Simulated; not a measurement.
# Se6Lu4, r2SCAN: a self-consistent calculation at fixed positions

Program: an electronic-structure code (development build), plane waves with its own PAW datasets. The cell is a known structure type with other elements put in, at an estimated volume. It was generated, and needn't be a real material.

## Input

Lengths are in Å, energies in eV and positions fractional. Keys for the starting density, mixing and convergence are left out.

```yaml
crystal:
  lattice:
    - [3.269024, -2.232482, -5.77456]
    - [-3.269024, 6.191085, 0.0]
    - [4.228027, 2.232482, 5.77456]
  atoms:
    - { symbol: Se, position: [0.5, 0.95, 0.75] }
    - { symbol: Se, position: [0.8, 0.55, 0.75] }
    - { symbol: Se, position: [0.2, 0.25, 0.75] }
    - { symbol: Se, position: [0.5, 0.05, 0.25] }
    - { symbol: Se, position: [0.2, 0.45, 0.25] }
    - { symbol: Se, position: [0.8, 0.75, 0.25] }
    - { symbol: Lu, position: [0.7, 0.35, 0.05] }
    - { symbol: Lu, position: [0.3, 0.15, 0.45] }
    - { symbol: Lu, position: [0.3, 0.65, 0.95] }
    - { symbol: Lu, position: [0.7, 0.85, 0.55] }
kpoints:
  mp_grid: { grid: [4, 3, 3], shift: [0.0, 0.5, 0.0] }
magnetization:
  spin_polarized: false
scf:
  occupations: { method: fermi_dirac }
  lower_state_search: "off"
hamiltonian:
  pseudopotentials: { kind: paw }
  xc: r2scan
basis:
  ecutwfc: 500
```

## Result

- Free energy: -91864.2039 eV per cell, -9186.4204 eV per atom (its zero depends on the PAW datasets)
- Energy extrapolated to zero smearing: -91864.2039 eV per cell
- Valence electrons: 196
- k-points at the start of the run: 19
- Spin: not polarised

Electrons near each atom are the smooth valence density's integral over a sphere (radii in Å: Se 1.40, Lu 1.40). The spheres may overlap, only waves up to 11 Å⁻¹ are summed, and the values aren't ionic charges.

| Atom | Electrons |
|---|---|
| Se 1 | 15.22 |
| Se 2 | 15.22 |
| Se 3 | 15.22 |
| Se 4 | 15.22 |
| Se 5 | 15.22 |
| Se 6 | 15.22 |
| Lu 7 | 22.78 |
| Lu 8 | 22.78 |
| Lu 9 | 22.78 |
| Lu 10 | 22.78 |

Long-wave Fourier components of the smooth valence density, as the integral over the cell of the density times exp(-iG·r), in electrons:

| h k l | d, Å | Re | Im |
|---|---|---|---|
| 1 0 0 | 5.106 | -36.9 | 0.00 |
| 0 1 -1 | 5.106 | -36.9 | 0.00 |
| 1 -1 -1 | 5.106 | -36.9 | 0.00 |
| 1 -1 1 | 3.732 | -52.1 | 0.00 |
| 0 1 1 | 3.732 | -52.1 | 0.00 |
| 1 0 -2 | 3.732 | -52.1 | 0.00 |
| 2 -1 -1 | 3.501 | 39.9 | 0.00 |
| 1 1 -1 | 3.501 | 39.9 | 0.00 |
| 1 -2 0 | 3.501 | 39.9 | 0.00 |
| 0 0 2 | 3.157 | -10.7 | 0.00 |
| 2 -1 0 | 3.062 | 55.3 | 0.00 |
| 2 -1 -2 | 3.062 | -55.3 | 0.00 |
| 1 1 0 | 3.062 | -55.3 | 0.00 |
| 1 1 -2 | 3.062 | 55.3 | 0.00 |

This state isn't known to be the ground state.
